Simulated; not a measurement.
# Pt4CdAl2, PBE: a self-consistent calculation at fixed positions

Program: an electronic-structure code (development build), plane waves with its own PAW datasets. The cell is a known structure type with other elements put in, at an estimated volume. It was generated, and needn't be a real material.

## Input

Lengths are in Å, energies in eV and positions fractional. Keys for the starting density, mixing and convergence are left out.

```yaml
crystal:
  lattice:
    - [0.0, 5.253603, 0.0]
    - [5.253603, 0.0, 0.0]
    - [2.626802, 2.626802, -4.872141]
  atoms:
    - { symbol: Pt, position: [0.37, 0.38, 0.74] }
    - { symbol: Pt, position: [0.62, 0.11, 0.26] }
    - { symbol: Pt, position: [0.89, 0.88, 0.74] }
    - { symbol: Pt, position: [0.12, 0.63, 0.26] }
    - { symbol: Cd, position: [0.5, 0.5, 0.0] }
    - { symbol: Al, position: [0.75, 0.25, 0.5] }
    - { symbol: Al, position: [0.0, 0.0, 0.0] }
kpoints:
  mp_grid: { grid: [4, 4, 4], shift: [0.0, 0.0, 0.5] }
magnetization:
  spin_polarized: false
scf:
  occupations: { method: gaussian, width: 0.2445 }
  lower_state_search: "off"
hamiltonian:
  pseudopotentials: { kind: paw }
  xc: pbe
basis:
  ecutwfc: 420
```

## Result

- Free energy: -59415.7720 eV per cell, -8487.9674 eV per atom (its zero depends on the PAW datasets)
- Energy extrapolated to zero smearing: -59415.7373 eV per cell
- Valence electrons: 98
- k-points at the start of the run: 12
- Spin: not polarised

Electrons near each atom are the smooth valence density's integral over a sphere (radii in Å: Pt 1.40, Cd 1.40, Al 1.40). The spheres may overlap, only waves up to 11 Å⁻¹ are summed, and the values aren't ionic charges.

| Atom | Electrons |
|---|---|
| Pt 1 | 17.30 |
| Pt 2 | 17.30 |
| Pt 3 | 17.30 |
| Pt 4 | 17.30 |
| Cd 5 | 19.90 |
| Al 6 | 3.44 |
| Al 7 | 3.50 |

Long-wave Fourier components of the smooth valence density, as its integral over the cell times exp(-iG·r), in electrons:

| h k l | d, Å | Re | Im |
|---|---|---|---|
| 0 0 1 | 4.872 | 13.3 | 0.00 |
| 0 1 0 | 4.624 | -13.8 | -0.31 |
| 0 1 1 | 4.624 | -13.8 | 0.31 |
| 1 0 0 | 4.624 | -13.8 | 0.31 |
| 1 0 1 | 4.624 | -13.8 | -0.31 |
| 1 1 1 | 3.715 | 15.1 | 0.00 |
| 1 -1 0 | 3.715 | 15.1 | 0.00 |
| 1 1 0 | 2.954 | 14.3 | 42.8 |
| 1 1 2 | 2.954 | 14.3 | -42.8 |
| 1 -1 1 | 2.954 | 14.3 | 42.8 |
| 1 -1 -1 | 2.954 | 14.3 | -42.8 |
| 0 1 2 | 2.763 | -13.3 | -1.00 |
| 0 1 -1 | 2.763 | -13.3 | 1.00 |
| 1 0 2 | 2.763 | -13.3 | 1.00 |

This state isn't known to be the ground state.
